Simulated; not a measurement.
# Cd4As4Na4, r2SCAN: a self-consistent calculation at fixed positions

Program: an electronic-structure code (development build), plane waves with its own PAW datasets. The cell is a known structure type with other elements put in, then strained and with its atoms displaced. It was generated, and needn't be a real material.

## Input

Lengths are in Å, energies in eV and positions fractional. Keys for the starting density, mixing and convergence are left out.

```yaml
crystal:
  lattice:
    - [7.704189, 0.0564, -0.002737]
    - [0.033284, 4.477655, 0.029308]
    - [-0.002906, 0.052729, 8.186251]
  atoms:
    - { symbol: Cd, position: [0.342838, 0.74301, 0.076027] }
    - { symbol: Cd, position: [0.150189, 0.272667, 0.581271] }
    - { symbol: Cd, position: [0.824759, 0.696382, 0.376082] }
    - { symbol: Cd, position: [0.641772, 0.27228, 0.924365] }
    - { symbol: As, position: [0.725496, 0.759508, 0.061379] }
    - { symbol: As, position: [0.787392, 0.244834, 0.599635] }
    - { symbol: As, position: [0.20828, 0.740697, 0.39748] }
    - { symbol: As, position: [0.301215, 0.195227, 0.910928] }
    - { symbol: Na, position: [0.525457, 0.771555, 0.659709] }
    - { symbol: Na, position: [0.008843, 0.253493, 0.188657] }
    - { symbol: Na, position: [0.98649, 0.795092, 0.80379] }
    - { symbol: Na, position: [0.495904, 0.260323, 0.344981] }
kpoints:
  mp_grid: { grid: [3, 4, 3], shift: [0.5, 0.0, 0.5] }
magnetization:
  spin_polarized: false
scf:
  occupations: { method: cold, width: 0.0519 }
  lower_state_search: "off"
hamiltonian:
  pseudopotentials: { kind: paw }
  xc: r2scan
basis:
  ecutwfc: 500
```

## Result

- Free energy: -58490.4739 eV per cell, -4874.2062 eV per atom (its zero depends on the PAW datasets)
- Energy extrapolated to zero smearing: -58490.4739 eV per cell
- Valence electrons: 176
- k-points at the start of the run: 19
- Spin: not polarised

Electrons near each atom are the smooth valence density's integral over a sphere (radii in Å: Cd 1.40, As 1.40, Na 1.40). The spheres may overlap, only waves up to 11 Å⁻¹ are summed, and the values aren't ionic charges.

| Atom | Electrons |
|---|---|
| Cd 1 | 18.78 |
| Cd 2 | 18.71 |
| Cd 3 | 18.70 |
| Cd 4 | 18.84 |
| As 5 | 14.15 |
| As 6 | 14.05 |
| As 7 | 14.07 |
| As 8 | 14.15 |
| Na 9 | 8.24 |
| Na 10 | 8.24 |
| Na 11 | 8.24 |
| Na 12 | 8.23 |

Long-wave Fourier components of the smooth valence density, as the integral over the cell of the density times exp(-iG·r), in electrons:

| h k l | d, Å | Re | Im |
|---|---|---|---|
| 0 0 1 | 8.186 | 2.62 | -1.77 |
| 1 0 0 | 7.704 | -2.20 | 2.47 |
| 1 0 -1 | 5.612 | -28.4 | 3.93 |
| 1 0 1 | 5.608 | -30.4 | -1.68 |
| 0 1 0 | 4.477 | -3.68 | -0.26 |
| 0 0 2 | 4.093 | 31.0 | 4.48 |
| 0 1 1 | 3.950 | 38.8 | 12.2 |
| 0 1 -1 | 3.907 | -23.3 | -3.14 |
| 1 1 0 | 3.896 | -4.28 | -5.02 |
| 2 0 0 | 3.852 | -35.8 | -1.68 |
| 1 -1 0 | 3.846 | 0.35 | -6.15 |
| 1 0 -2 | 3.616 | -7.30 | 0.65 |
| 1 0 2 | 3.613 | -16.2 | -7.56 |
| 1 1 1 | 3.533 | 7.95 | 3.82 |

This state isn't known to be the ground state.
